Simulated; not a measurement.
# PdDy, PBE: a self-consistent calculation at fixed positions

Program: an electronic-structure code (development build), plane waves with its own PAW datasets. The cell matches entry 1527910 of the Crystallography Open Database, at 1.004 times its volume per atom.

## Input

Lengths are in Å, energies in eV and positions fractional. Keys for the starting density, mixing and convergence are left out.

```yaml
crystal:
  lattice:
    - [3.49125328, 0.0, 0.0]
    - [0.0, 3.49125328, 0.0]
    - [0.0, 0.0, 3.49125328]
  atoms:
    - { symbol: Pd, position: [0.5, 0.5, 0.5], spin: 1.0 }
    - { symbol: Dy, position: [0.0, 0.0, 0.0], spin: -5.0 }
kpoints:
  mp_grid: { grid: [5, 5, 5], shift: [0.5, 0.5, 0.5] }
magnetization:
  spin_polarized: true
scf:
  occupations: { method: fermi_dirac, width: 0.0109 }
hamiltonian:
  pseudopotentials: { kind: paw }
  xc: pbe
basis:
  ecutwfc: 420
```

## Result

- Free energy: -17579.8122 eV per cell, -8789.9061 eV per atom (its zero depends on the PAW datasets)
- Energy extrapolated to zero smearing: -17579.8101 eV per cell
- Valence electrons: 38
- k-points at the start of the run: 63 (the crystal's symmetry wasn't imposed)
- Spin: collinear
- Total spin moment of the cell: about -5.0 μB

Electrons near each atom are the smooth valence density's integral over a sphere (radii in Å: Pd 1.40, Dy 1.40). The spheres may overlap, only waves up to 11 Å⁻¹ are summed, and the values aren't ionic charges. The spin moments are the program's own, from other spheres that don't overlap.

| Atom | Electrons | Spin moment, μB |
|---|---|---|
| Pd 1 | 17.30 | -0.05 |
| Dy 2 | 17.85 | -4.75 |

Long-wave Fourier components of the smooth valence density, as its integral over the cell times exp(-iG·r), in electrons:

| h k l | d, Å | Re | Im |
|---|---|---|---|
| 0 0 1 | 3.491 | 0.86 | 0.00 |
| 0 1 0 | 3.491 | 0.86 | 0.00 |
| 1 0 0 | 3.491 | 0.86 | 0.00 |
| 0 1 1 | 2.469 | 20.4 | 0.00 |
| 0 1 -1 | 2.469 | 20.4 | 0.00 |
| 1 0 1 | 2.469 | 20.4 | 0.00 |
| 1 0 -1 | 2.469 | 20.4 | 0.00 |
| 1 1 0 | 2.469 | 20.4 | 0.00 |
| 1 -1 0 | 2.469 | 20.4 | 0.00 |
| 1 1 1 | 2.016 | 1.33 | 0.00 |
| 1 1 -1 | 2.016 | 1.33 | 0.00 |
| 1 -1 1 | 2.016 | 1.33 | 0.00 |
| 1 -1 -1 | 2.016 | 1.33 | 0.00 |
| 0 0 2 | 1.746 | 13.0 | 0.00 |

This state isn't known to be the ground state. An open f shell has many self-consistent states, and a run often ends in a higher one.
